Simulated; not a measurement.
# Ru2Y, r2SCAN: a self-consistent calculation at fixed positions

Program: an electronic-structure code (development build), plane waves with its own PAW datasets. The cell is a known structure type with other elements put in, at an estimated volume. It was generated, and needn't be a real material.

## Input

Lengths are in Å, energies in eV and positions fractional. Keys for the starting density, mixing and convergence are left out.

```yaml
crystal:
  lattice:
    - [0.0, 3.35316059, 3.35316059]
    - [3.35316059, 0.0, 3.35316059]
    - [3.35316059, 3.35316059, 0.0]
  atoms:
    - { symbol: Ru, position: [0.25, 0.25, 0.25], spin: 2.0 }
    - { symbol: Ru, position: [0.75, 0.75, 0.75], spin: -2.0 }
    - { symbol: "Y", position: [0.0, 0.0, 0.0], spin: 0.0 }
kpoints:
  mp_grid: { grid: [5, 5, 5], shift: [0.0, 0.0, 0.0] }
magnetization:
  spin_polarized: true
scf:
  occupations: { method: fermi_dirac }
hamiltonian:
  pseudopotentials: { kind: paw }
  xc: r2scan
basis:
  ecutwfc: 500
```

## Result

- Free energy: -15637.3273 eV per cell, -5212.4424 eV per atom (its zero depends on the PAW datasets)
- Energy extrapolated to zero smearing: -15637.2542 eV per cell
- Valence electrons: 43
- k-points at the start of the run: 10
- Spin: collinear
- Total spin moment of the cell: about -2.9 μB

Electrons near each atom are the smooth valence density's integral over a sphere (radii in Å: Ru 1.40, Y 1.40). The spheres may overlap, only waves up to 11 Å⁻¹ are summed, and the values aren't ionic charges. The spin moments are the program's own, from other spheres that don't overlap.

| Atom | Electrons | Spin moment, μB |
|---|---|---|
| Ru 1 | 14.80 | -1.52 |
| Ru 2 | 14.80 | -1.52 |
| Y 3 | 9.03 | 0.14 |

Long-wave Fourier components of the smooth valence density, as its integral over the cell times exp(-iG·r), in electrons:

| h k l | d, Å | Re | Im |
|---|---|---|---|
| 0 0 1 | 3.872 | 6.68 | 0.00 |
| 0 1 0 | 3.872 | 6.68 | 0.00 |
| 1 0 0 | 3.872 | 6.68 | 0.00 |
| 1 1 1 | 3.872 | 6.68 | 0.00 |
| 0 1 1 | 3.353 | -15.2 | 0.00 |
| 1 0 1 | 3.353 | -15.2 | 0.00 |
| 1 1 0 | 3.353 | -15.2 | 0.00 |
| 1 2 1 | 2.371 | 18.8 | 0.00 |
| 2 1 1 | 2.371 | 18.8 | 0.00 |
| 0 1 -1 | 2.371 | 18.8 | 0.00 |
| 1 0 -1 | 2.371 | 18.8 | 0.00 |
| 1 1 2 | 2.371 | 18.8 | 0.00 |
| 1 -1 0 | 2.371 | 18.8 | 0.00 |
| 0 1 2 | 2.022 | 2.83 | 0.00 |

This state isn't known to be the ground state.
